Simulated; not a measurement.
# Fe8Ti4, PBE: a self-consistent calculation at fixed positions

Program: an electronic-structure code (development build), plane waves with its own PAW datasets. The cell is strained, with displaced atoms. It was generated, and needn't be a real material.

## Input

Lengths are in Å, energies in eV and positions fractional. Keys for the starting density, mixing and convergence are left out.

```yaml
crystal:
  lattice:
    - [4.757135, 0.004516, 0.009731]
    - [-2.374656, 4.168803, 0.008439]
    - [0.015892, 0.025091, 7.825892]
  atoms:
    - { symbol: Fe, position: [0.007422, 0.009214, 0.993549] }
    - { symbol: Fe, position: [0.997913, 0.996913, 0.505708] }
    - { symbol: Ti, position: [0.337063, 0.671633, 0.075284] }
    - { symbol: Ti, position: [0.671143, 0.327877, 0.556952] }
    - { symbol: Ti, position: [0.325354, 0.664135, 0.439146] }
    - { symbol: Ti, position: [0.672431, 0.324817, 0.937163] }
    - { symbol: Fe, position: [0.834223, 0.67341, 0.257324] }
    - { symbol: Fe, position: [0.181168, 0.832861, 0.75845] }
    - { symbol: Fe, position: [0.312855, 0.171912, 0.262068] }
    - { symbol: Fe, position: [0.164433, 0.332491, 0.746711] }
    - { symbol: Fe, position: [0.827893, 0.155542, 0.250531] }
    - { symbol: Fe, position: [0.665302, 0.837466, 0.739349] }
kpoints:
  mp_grid: { grid: [4, 4, 3], shift: [0.5, 0.0, 0.0] }
magnetization:
  spin_polarized: false
scf:
  occupations: { method: fermi_dirac }
  lower_state_search: "off"
hamiltonian:
  pseudopotentials: { kind: paw }
  xc: pbe
basis:
  ecutwfc: 420
```

## Result

- Free energy: -45845.2144 eV per cell, -3820.4345 eV per atom (its zero depends on the PAW datasets)
- Energy extrapolated to zero smearing: -45844.8802 eV per cell
- Valence electrons: 176
- k-points at the start of the run: 24
- Spin: not polarised

Electrons near each atom are the smooth valence density's integral over a sphere (radii in Å: Fe 1.40, Ti 1.40). The spheres may overlap, only waves up to 11 Å⁻¹ are summed, and the values aren't ionic charges.

| Atom | Electrons |
|---|---|
| Fe 1 | 16.11 |
| Fe 2 | 16.28 |
| Ti 3 | 10.90 |
| Ti 4 | 10.94 |
| Ti 5 | 10.97 |
| Ti 6 | 10.87 |
| Fe 7 | 16.16 |
| Fe 8 | 16.18 |
| Fe 9 | 16.22 |
| Fe 10 | 16.18 |
| Fe 11 | 16.21 |
| Fe 12 | 16.20 |

Long-wave Fourier components of the smooth valence density, as its integral over the cell times exp(-iG·r), in electrons:

| h k l | d, Å | Re | Im |
|---|---|---|---|
| 0 0 1 | 7.826 | -2.99 | 0.12 |
| 0 1 0 | 4.171 | 23.9 | -0.47 |
| 1 0 0 | 4.136 | 22.7 | -1.37 |
| 1 -1 0 | 4.129 | 21.4 | 3.27 |
| 0 0 2 | 3.913 | -27.6 | 1.91 |
| 0 1 1 | 3.691 | -9.16 | 0.40 |
| 0 1 -1 | 3.671 | 10.1 | -1.58 |
| 1 0 1 | 3.667 | 10.8 | -1.68 |
| 1 -1 1 | 3.652 | -11.7 | -2.91 |
| 1 -1 -1 | 3.651 | 8.53 | 2.81 |
| 1 0 -1 | 3.646 | -10.0 | -0.42 |
| 0 1 2 | 2.863 | 2.71 | -1.19 |
| 1 0 2 | 2.852 | 3.38 | 3.13 |
| 0 1 -2 | 2.845 | -0.81 | -2.39 |

This state isn't known to be the ground state.
